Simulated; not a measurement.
# Se4Mn4, r2SCAN: a self-consistent calculation at fixed positions

Program: an electronic-structure code (development build), plane waves with its own PAW datasets. The cell is disordered. It was generated, and needn't be a real material.

## Input

Lengths are in Å, energies in eV and positions fractional. Keys for the starting density, mixing and convergence are left out.

```yaml
crystal:
  lattice:
    - [5.296064, -0.442442, 0.94275]
    - [0.040137, 5.642849, -0.188442]
    - [-0.065534, 0.187278, 5.956017]
  atoms:
    - { symbol: Se, position: [0.805936, 0.064138, 0.880706] }
    - { symbol: Se, position: [0.704202, 0.92449, 0.399325] }
    - { symbol: Se, position: [0.536469, 0.457393, 0.378474] }
    - { symbol: Se, position: [0.248002, 0.712568, 0.681815] }
    - { symbol: Mn, position: [0.640931, 0.584091, 0.913908] }
    - { symbol: Mn, position: [0.234496, 0.937174, 0.245941] }
    - { symbol: Mn, position: [0.998935, 0.340822, 0.483598] }
    - { symbol: Mn, position: [0.329198, 0.181488, 0.793837] }
kpoints:
  mp_grid: { grid: [4, 3, 3], shift: [0.0, 0.0, 0.0] }
magnetization:
  spin_polarized: false
scf:
  occupations: { method: fermi_dirac }
  lower_state_search: "off"
hamiltonian:
  pseudopotentials: { kind: paw }
  xc: r2scan
basis:
  ecutwfc: 500
```

## Result

- Free energy: -37514.2692 eV per cell, -4689.2836 eV per atom (its zero depends on the PAW datasets)
- Energy extrapolated to zero smearing: -37513.9069 eV per cell
- Valence electrons: 124
- k-points at the start of the run: 19
- Spin: not polarised

Electrons near each atom are the smooth valence density's integral over a sphere (radii in Å: Se 1.40, Mn 1.40). The spheres may overlap, only waves up to 11 Å⁻¹ are summed, and the values aren't ionic charges.

| Atom | Electrons |
|---|---|
| Se 1 | 14.83 |
| Se 2 | 14.85 |
| Se 3 | 14.87 |
| Se 4 | 14.90 |
| Mn 5 | 13.82 |
| Mn 6 | 13.80 |
| Mn 7 | 13.92 |
| Mn 8 | 13.91 |

Long-wave Fourier components of the smooth valence density, as its integral over the cell times exp(-iG·r), in electrons:

| h k l | d, Å | Re | Im |
|---|---|---|---|
| 0 0 1 | 5.881 | -15.1 | 9.42 |
| 0 1 0 | 5.627 | 7.90 | -0.65 |
| 1 0 0 | 5.309 | -12.6 | 1.33 |
| 1 0 1 | 4.302 | 1.06 | 8.98 |
| 0 1 1 | 4.089 | 12.9 | -2.60 |
| 0 1 -1 | 4.043 | 4.51 | 5.22 |
| 1 -1 0 | 4.029 | 8.95 | 6.74 |
| 1 1 0 | 3.714 | 13.6 | -9.41 |
| 1 0 -1 | 3.658 | -10.7 | 4.58 |
| 1 -1 1 | 3.517 | 5.33 | -16.9 |
| 1 1 1 | 3.326 | -5.07 | -4.04 |
| 1 -1 -1 | 3.159 | 17.6 | -9.06 |
| 1 1 -1 | 2.982 | 11.8 | -0.14 |
| 0 0 2 | 2.941 | -6.62 | 39.4 |

This state isn't known to be the ground state.
